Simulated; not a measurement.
# Y3Co9, PBE: a self-consistent calculation at fixed positions

Program: an electronic-structure code (development build), plane waves with its own PAW datasets. The cell is strained, with displaced atoms. It was generated, and needn't be a real material.

## Input

Lengths are in Å, energies in eV and positions fractional. Keys for the starting density, mixing and convergence are left out.

```yaml
crystal:
  lattice:
    - [5.034073, 0.003127, 0.00441]
    - [-2.514328, 4.363236, -0.001777]
    - [-2.508989, 1.454171, 8.170793]
  atoms:
    - { symbol: "Y", position: [0.993146, 0.994874, 0.032674] }
    - { symbol: Co, position: [0.466639, 0.500011, 0.490053] }
    - { symbol: "Y", position: [0.085336, 0.807902, 0.380268] }
    - { symbol: "Y", position: [0.825204, 0.168147, 0.551125] }
    - { symbol: Co, position: [0.272738, 0.653002, 0.984798] }
    - { symbol: Co, position: [0.622395, 0.349106, 0.002613] }
    - { symbol: Co, position: [0.571812, 0.376502, 0.268374] }
    - { symbol: Co, position: [0.566377, 0.888465, 0.264056] }
    - { symbol: Co, position: [0.030807, 0.341014, 0.258709] }
    - { symbol: Co, position: [0.391156, 0.612293, 0.753934] }
    - { symbol: Co, position: [0.893924, 0.578791, 0.749522] }
    - { symbol: Co, position: [0.451078, 0.04635, 0.753986] }
kpoints:
  mp_grid: { grid: [4, 4, 3], shift: [0.0, 0.0, 0.0] }
magnetization:
  spin_polarized: false
scf:
  occupations: { method: fermi_dirac }
  lower_state_search: "off"
hamiltonian:
  pseudopotentials: { kind: paw }
  xc: pbe
basis:
  ecutwfc: 420
```

## Result

- Free energy: -57679.6931 eV per cell, -4806.6411 eV per atom (its zero depends on the PAW datasets)
- Energy extrapolated to zero smearing: -57679.2882 eV per cell
- Valence electrons: 186
- k-points at the start of the run: 26
- Spin: not polarised

Electrons near each atom are the smooth valence density's integral over a sphere (radii in Å: Y 1.40, Co 1.39). The spheres may overlap, only waves up to 11 Å⁻¹ are summed, and the values aren't ionic charges.

| Atom | Electrons |
|---|---|
| Y 1 | 8.97 |
| Co 2 | 16.85 |
| Y 3 | 9.29 |
| Y 4 | 9.13 |
| Co 5 | 16.72 |
| Co 6 | 16.62 |
| Co 7 | 17.03 |
| Co 8 | 16.97 |
| Co 9 | 16.98 |
| Co 10 | 17.00 |
| Co 11 | 16.72 |
| Co 12 | 16.93 |

Long-wave Fourier components of the smooth valence density, as its integral over the cell times exp(-iG·r), in electrons:

| h k l | d, Å | Re | Im |
|---|---|---|---|
| 0 0 1 | 8.173 | 5.90 | -5.15 |
| 0 1 0 | 4.297 | -34.8 | -0.10 |
| 1 0 0 | 4.297 | -35.6 | 0.70 |
| 1 -1 -1 | 4.290 | -27.1 | 4.04 |
| 0 1 1 | 4.112 | -19.3 | -2.20 |
| 1 -1 0 | 4.109 | -18.4 | 3.19 |
| 1 0 -1 | 4.109 | -8.42 | -0.29 |
| 0 0 2 | 4.086 | -29.9 | 12.8 |
| 1 0 1 | 3.557 | 12.7 | -10.1 |
| 0 1 -1 | 3.555 | 19.2 | 6.44 |
| 1 -1 -2 | 3.550 | 19.2 | -0.42 |
| 0 1 2 | 3.261 | -14.2 | -8.68 |
| 1 -1 1 | 3.260 | -2.94 | -18.0 |
| 1 0 -2 | 3.257 | -1.41 | -1.25 |

This state isn't known to be the ground state.
